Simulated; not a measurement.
# F6KYCs2, BLYP: a self-consistent calculation at fixed positions

Program: an electronic-structure code (development build), plane waves with its own PAW datasets. The cell is strained, with displaced atoms. It was generated, and needn't be a real material.

## Input

Lengths are in Å, energies in eV and positions fractional. Keys for the starting density, mixing and convergence are left out.

```yaml
crystal:
  lattice:
    - [0.035662, 4.599706, 4.697703]
    - [4.729746, 0.018586, 4.714779]
    - [4.740135, 4.627171, 0.008197]
  atoms:
    - { symbol: F, position: [0.760488, 0.23276, 0.224135] }
    - { symbol: F, position: [0.23028, 0.784238, 0.22623] }
    - { symbol: F, position: [0.225291, 0.777136, 0.792738] }
    - { symbol: F, position: [0.750203, 0.229672, 0.7711] }
    - { symbol: F, position: [0.232759, 0.226095, 0.769815] }
    - { symbol: F, position: [0.754102, 0.800132, 0.245056] }
    - { symbol: K, position: [0.501764, 0.490705, 0.498434] }
    - { symbol: "Y", position: [0.008778, 0.985168, 0.003208] }
    - { symbol: Cs, position: [0.228579, 0.254732, 0.28087] }
    - { symbol: Cs, position: [0.746177, 0.763247, 0.778377] }
kpoints:
  mp_grid: { grid: [4, 4, 4], shift: [0.5, 0.0, 0.5] }
magnetization:
  spin_polarized: false
scf:
  occupations: { method: gaussian, width: 0.1327 }
  lower_state_search: "off"
hamiltonian:
  pseudopotentials: { kind: paw }
  xc: blyp
basis:
  ecutwfc: 420
```

## Result

- Free energy: -21665.3348 eV per cell, -2166.5335 eV per atom (its zero depends on the PAW datasets)
- Energy extrapolated to zero smearing: -21665.3348 eV per cell
- Valence electrons: 80
- k-points at the start of the run: 32
- Spin: not polarised

Electrons near each atom are the smooth valence density's integral over a sphere (radii in Å: F 0.96, K 1.40, Y 1.40, Cs 1.40). The spheres may overlap, only waves up to 11 Å⁻¹ are summed, and the values aren't ionic charges.

| Atom | Electrons |
|---|---|
| F 1 | 6.71 |
| F 2 | 6.74 |
| F 3 | 6.76 |
| F 4 | 6.71 |
| F 5 | 6.71 |
| F 6 | 6.73 |
| K 7 | 7.92 |
| Y 8 | 9.36 |
| Cs 9 | 6.68 |
| Cs 10 | 6.68 |

Long-wave Fourier components of the smooth valence density, as its integral over the cell times exp(-iG·r), in electrons:

| h k l | d, Å | Re | Im |
|---|---|---|---|
| 1 1 1 | 5.420 | 6.65 | -0.52 |
| 0 0 1 | 5.408 | 6.61 | -0.40 |
| 0 1 0 | 5.392 | 8.44 | -0.19 |
| 1 0 0 | 5.366 | 4.77 | -0.09 |
| 0 1 1 | 4.717 | 17.3 | 2.55 |
| 1 1 0 | 4.702 | 17.0 | 1.28 |
| 1 0 1 | 4.604 | 16.7 | -0.48 |
| 1 2 1 | 3.339 | 8.86 | 2.05 |
| 1 0 -1 | 3.321 | 7.46 | 0.09 |
| 1 1 2 | 3.311 | 7.65 | -3.09 |
| 0 1 -1 | 3.293 | 7.81 | 3.06 |
| 2 1 1 | 3.286 | 7.16 | -0.98 |
| 1 -1 0 | 3.279 | 7.13 | -0.89 |
| 1 2 2 | 2.849 | -1.52 | -0.42 |

This state isn't known to be the ground state.
